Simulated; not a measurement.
# O10RbNb3Sr2, PBE: a self-consistent calculation at fixed positions

Program: an electronic-structure code (development build), plane waves with its own PAW datasets. The cell is strained, with displaced atoms. It was generated, and needn't be a real material.

## Input

Lengths are in Å, energies in eV and positions fractional. Keys for the starting density, mixing and convergence are left out.

```yaml
crystal:
  lattice:
    - [3.94185882, -0.04244601, -0.03793788]
    - [-0.04244601, 3.8645364, 0.01910249]
    - [-0.14876474, 0.07490605, 15.10934984]
  atoms:
    - { symbol: O, position: [0.99604269, 0.4828511, 0.26314521] }
    - { symbol: O, position: [0.51322978, 0.98363495, 0.26756947] }
    - { symbol: O, position: [0.99194968, 0.49754975, 0.73627897] }
    - { symbol: O, position: [0.51655597, 0.99863418, 0.73824437] }
    - { symbol: O, position: [0.00062845, 0.98841835, 0.39817319] }
    - { symbol: O, position: [0.99465284, 0.99860637, 0.60489737] }
    - { symbol: Rb, position: [0.51908116, 0.51574094, 0.49863457] }
    - { symbol: O, position: [0.97862675, 0.49081854, 0.0025725] }
    - { symbol: O, position: [0.4923165, 0.98752119, 0.99995854] }
    - { symbol: Nb, position: [0.9836202, 0.98376452, 0.99402261] }
    - { symbol: Nb, position: [0.97066621, 0.9961517, 0.2848776] }
    - { symbol: Nb, position: [0.00222358, 0.00435249, 0.70524819] }
    - { symbol: Sr, position: [0.50526973, 0.4923357, 0.15343482] }
    - { symbol: Sr, position: [0.51495897, 0.50000393, 0.85020324] }
    - { symbol: O, position: [0.99359652, 0.98324719, 0.13351361] }
    - { symbol: O, position: [0.99517695, 0.98557174, 0.88017594] }
kpoints:
  mp_grid: { grid: [5, 5, 2], shift: [0.0, 0.0, 0.0] }
magnetization:
  spin_polarized: false
scf:
  occupations: { method: gaussian, width: 0.1455 }
  lower_state_search: "off"
hamiltonian:
  pseudopotentials: { kind: paw }
  xc: pbe
basis:
  ecutwfc: 420
```

## Result

- Free energy: -29703.8157 eV per cell, -1856.4885 eV per atom (its zero depends on the PAW datasets)
- Energy extrapolated to zero smearing: -29703.8156 eV per cell
- Valence electrons: 128
- k-points at the start of the run: 26
- Spin: not polarised

Electrons near each atom are the smooth valence density's integral over a sphere (radii in Å: O 0.95, Rb 1.40, Nb 1.40, Sr 1.40). The spheres may overlap, only waves up to 11 Å⁻¹ are summed, and the values aren't ionic charges.

| Atom | Electrons |
|---|---|
| O 1 | 5.83 |
| O 2 | 5.84 |
| O 3 | 5.80 |
| O 4 | 5.77 |
| O 5 | 5.81 |
| O 6 | 6.13 |
| Rb 7 | 7.44 |
| O 8 | 5.83 |
| O 9 | 5.80 |
| Nb 10 | 12.77 |
| Nb 11 | 12.78 |
| Nb 12 | 13.31 |
| Sr 13 | 8.08 |
| Sr 14 | 8.06 |
| O 15 | 5.69 |
| O 16 | 5.89 |

Long-wave Fourier components of the smooth valence density, as its integral over the cell times exp(-iG·r), in electrons:

| h k l | d, Å | Re | Im |
|---|---|---|---|
| 0 0 1 | 15.107 | 17.5 | -0.38 |
| 0 0 2 | 7.553 | -14.9 | 0.07 |
| 0 0 3 | 5.036 | 15.6 | 2.92 |
| 1 0 0 | 3.941 | 28.3 | 6.11 |
| 0 1 0 | 3.864 | 28.2 | 2.55 |
| 1 0 -1 | 3.831 | 0.68 | 0.77 |
| 1 0 1 | 3.795 | 2.63 | 0.86 |
| 0 0 4 | 3.777 | 23.5 | 4.22 |
| 0 1 1 | 3.752 | 1.90 | 0.77 |
| 0 1 -1 | 3.735 | 1.05 | 0.49 |
| 1 0 -2 | 3.522 | -3.93 | 0.13 |
| 1 0 2 | 3.466 | -5.42 | -1.89 |
| 0 1 2 | 3.453 | -5.36 | 1.76 |
| 0 1 -2 | 3.426 | -3.79 | 1.50 |

This state isn't known to be the ground state.
